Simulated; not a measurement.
# K, r2SCAN0: a self-consistent calculation at fixed positions

Program: an electronic-structure code (development build), plane waves with its own PAW datasets. The cell matches entry 9011970 of the Crystallography Open Database, at 1.010 times its volume per atom.

## Input

Lengths are in Å, energies in eV and positions fractional. Keys for the starting density, mixing and convergence are left out.

```yaml
crystal:
  lattice:
    - [-2.67291932, 2.67291932, 2.67291932]
    - [2.67291932, -2.67291932, 2.67291932]
    - [2.67291932, 2.67291932, -2.67291932]
  atoms:
    - { symbol: K, position: [0.0, 0.0, 0.0] }
kpoints:
  mp_grid: { grid: [3, 3, 3], shift: [0, 0, 0] }
magnetization:
  spin_polarized: false
scf:
  occupations: { method: fermi_dirac }
hamiltonian:
  pseudopotentials: { kind: paw }
  xc: r2scan0
basis:
  ecutwfc: 500
```

## Result

The hybrid ran on the mesh above. Its free energy and density were then corrected to a 5×5×5 mesh, by adding the change that an r2SCAN run showed between the two meshes.

- Free energy: -1542.4076 eV per cell, -1542.4076 eV per atom (its zero depends on the PAW datasets)
- Valence electrons: 9
- k-points at the start of the run: 4
- Spin: not polarised

Electrons near each atom are the smooth valence density's integral over a sphere (radii in Å: K 1.40). The spheres may overlap, only waves up to 11 Å⁻¹ are summed, and the values aren't ionic charges.

| Atom | Electrons |
|---|---|
| K 1 | 7.79 |

Long-wave Fourier components of the smooth valence density, as its integral over the cell times exp(-iG·r), in electrons:

| h k l | d, Å | Re | Im |
|---|---|---|---|
| 0 0 1 | 3.780 | 5.94 | 0.00 |
| 0 1 0 | 3.780 | 5.94 | 0.00 |
| 0 1 -1 | 3.780 | 5.94 | 0.00 |
| 1 0 0 | 3.780 | 5.94 | 0.00 |
| 1 0 -1 | 3.780 | 5.94 | 0.00 |
| 1 -1 0 | 3.780 | 5.94 | 0.00 |
| 1 1 -1 | 2.673 | 4.53 | 0.00 |
| 1 -1 1 | 2.673 | 4.53 | 0.00 |
| 1 -1 -1 | 2.673 | 4.53 | 0.00 |
| 0 1 1 | 2.182 | 3.45 | 0.00 |
| 0 1 -2 | 2.182 | 3.45 | 0.00 |
| 0 2 -1 | 2.182 | 3.45 | 0.00 |
| 1 0 1 | 2.182 | 3.45 | 0.00 |
| 1 0 -2 | 2.182 | 3.45 | 0.00 |

This state isn't known to be the ground state.
